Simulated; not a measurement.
# Ir3PrB2, PBE: a self-consistent calculation at fixed positions

Program: an electronic-structure code (development build), plane waves with its own PAW datasets. The cell is a slab in vacuum. It was generated, and needn't be a real material.

## Input

Lengths are in Å, energies in eV and positions fractional. Keys for the starting density, mixing and convergence are left out.

```yaml
crystal:
  lattice:
    - [5.727114, 0.0, 0.0]
    - [2.743731, -4.774262, 0.0]
    - [0.0, 0.0, 18.87185464]
  atoms:
    - { symbol: Ir, position: [0.534664, 0.475786, 0.54594814], spin: 1.0 }
    - { symbol: Ir, position: [0.027809, 0.436315, 0.54959382], spin: -1.0 }
    - { symbol: Ir, position: [0.539277, 0.038861, 0.54381176], spin: 1.0 }
    - { symbol: Pr, position: [0.960661, 0.033632, 0.45040618], spin: -2.0 }
    - { symbol: B, position: [0.304725, 0.351202, 0.45485274], spin: 0.0 }
    - { symbol: B, position: [0.67124, 0.697465, 0.46211838], spin: 0.0 }
kpoints:
  mp_grid: { grid: [4, 4, 1], shift: [0.0, 0.0, 0.0] }
magnetization:
  spin_polarized: true
scf:
  occupations: { method: gaussian, width: 0.0497 }
hamiltonian:
  pseudopotentials: { kind: paw }
  xc: pbe
efield:
  axis: 3
  dipole_correction: true
  amplitude: -0.128
basis:
  ecutwfc: 420
```

## Result

- Free energy: -43046.2101 eV per cell, -7174.3684 eV per atom (its zero depends on the PAW datasets)
- Energy extrapolated to zero smearing: -43046.2031 eV per cell
- Valence electrons: 70
- k-points at the start of the run: 10
- Spin: collinear
- Total spin moment of the cell: about -2.0 μB

Electrons near each atom are the smooth valence density's integral over a sphere (radii in Å: Ir 1.40, Pr 1.40, B 1.15). The spheres may overlap, only waves up to 11 Å⁻¹ are summed, and the values aren't ionic charges. The spin moments are the program's own, from other spheres that don't overlap.

| Atom | Electrons | Spin moment, μB |
|---|---|---|
| Ir 1 | 15.89 | 0.06 |
| Ir 2 | 15.77 | 0.03 |
| Ir 3 | 15.98 | 0.04 |
| Pr 4 | 10.35 | -2.17 |
| B 5 | 2.39 | 0.03 |
| B 6 | 2.40 | 0.05 |

Long-wave Fourier components of the smooth valence density, as the integral over the cell of the density times exp(-iG·r), in electrons:

| h k l | d, Å | Re | Im |
|---|---|---|---|
| 0 0 1 | 18.872 | -65.9 | 9.15 |
| 0 0 2 | 9.436 | 54.4 | -17.0 |
| 0 0 3 | 6.291 | -38.4 | 22.4 |
| 1 0 0 | 4.965 | -6.33 | 6.05 |
| 1 1 0 | 4.857 | -5.60 | 3.06 |
| 1 0 1 | 4.802 | 5.71 | -11.0 |
| 1 0 -1 | 4.802 | 6.68 | -0.48 |
| 0 1 0 | 4.774 | -6.23 | -12.2 |
| 0 0 4 | 4.718 | 21.1 | -24.9 |
| 1 1 1 | 4.704 | 5.02 | -8.12 |
| 1 1 -1 | 4.704 | 5.62 | 2.31 |
| 0 1 1 | 4.628 | 8.31 | 5.58 |
| 0 1 -1 | 4.628 | 3.32 | 17.4 |
| 1 0 2 | 4.394 | -4.88 | 14.7 |

This state isn't known to be the ground state. An open f shell has many self-consistent states, and a run often ends in a higher one.
